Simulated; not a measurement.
# Al2O2Br2, r2SCAN: a self-consistent calculation at fixed positions

Program: an electronic-structure code (development build), plane waves with its own PAW datasets. The cell is a known structure type with other elements put in, at an estimated volume. It was generated, and needn't be a real material.

## Input

Lengths are in Å, energies in eV and positions fractional. Keys for the starting density, mixing and convergence are left out.

```yaml
crystal:
  lattice:
    - [3.706676, 0.0, 0.0]
    - [0.0, 3.696436, 0.0]
    - [0.0, 0.0, 7.853647]
  atoms:
    - { symbol: Al, position: [0.0, 0.5, 0.07] }
    - { symbol: Al, position: [0.5, 0.0, 0.93] }
    - { symbol: O, position: [0.0, 0.0, 0.94] }
    - { symbol: O, position: [0.5, 0.5, 0.06] }
    - { symbol: Br, position: [0.0, 0.0, 0.3] }
    - { symbol: Br, position: [0.5, 0.5, 0.7] }
kpoints:
  mp_grid: { grid: [5, 5, 3], shift: [0.5, 0.0, 0.0] }
magnetization:
  spin_polarized: false
scf:
  occupations: { method: fermi_dirac }
  lower_state_search: "off"
hamiltonian:
  pseudopotentials: { kind: paw }
  xc: r2scan
basis:
  ecutwfc: 500
```

## Result

- Free energy: -7810.9600 eV per cell, -1301.8267 eV per atom (its zero depends on the PAW datasets)
- Energy extrapolated to zero smearing: -7810.9600 eV per cell
- Valence electrons: 32
- k-points at the start of the run: 18
- Spin: not polarised

Electrons near each atom are the smooth valence density's integral over a sphere (radii in Å: Al 1.40, O 0.95, Br 1.40). The spheres may overlap, only waves up to 11 Å⁻¹ are summed, and the values aren't ionic charges.

| Atom | Electrons |
|---|---|
| Al 1 | 2.87 |
| Al 2 | 2.87 |
| O 3 | 5.86 |
| O 4 | 5.86 |
| Br 5 | 6.17 |
| Br 6 | 6.17 |

Long-wave Fourier components of the smooth valence density, as the integral over the cell of the density times exp(-iG·r), in electrons:

| h k l | d, Å | Re | Im |
|---|---|---|---|
| 0 0 1 | 7.854 | 10.9 | 0.00 |
| 0 0 2 | 3.927 | 1.67 | 0.00 |
| 1 0 1 | 3.352 | 0.00 | -3.52 |
| 1 0 -1 | 3.352 | 0.00 | 3.52 |
| 0 1 1 | 3.345 | 0.00 | -2.56 |
| 0 1 -1 | 3.345 | 0.00 | 2.56 |
| 1 0 2 | 2.696 | 0.00 | 7.87 |
| 1 0 -2 | 2.696 | 0.00 | -7.87 |
| 0 1 2 | 2.692 | 0.00 | 8.76 |
| 0 1 -2 | 2.692 | 0.00 | -8.76 |
| 0 0 3 | 2.618 | 6.86 | 0.00 |
| 1 1 0 | 2.617 | 12.3 | 0.00 |
| 1 -1 0 | 2.617 | 12.3 | 0.00 |
| 1 1 1 | 2.483 | 6.17 | 0.00 |

This state isn't known to be the ground state.
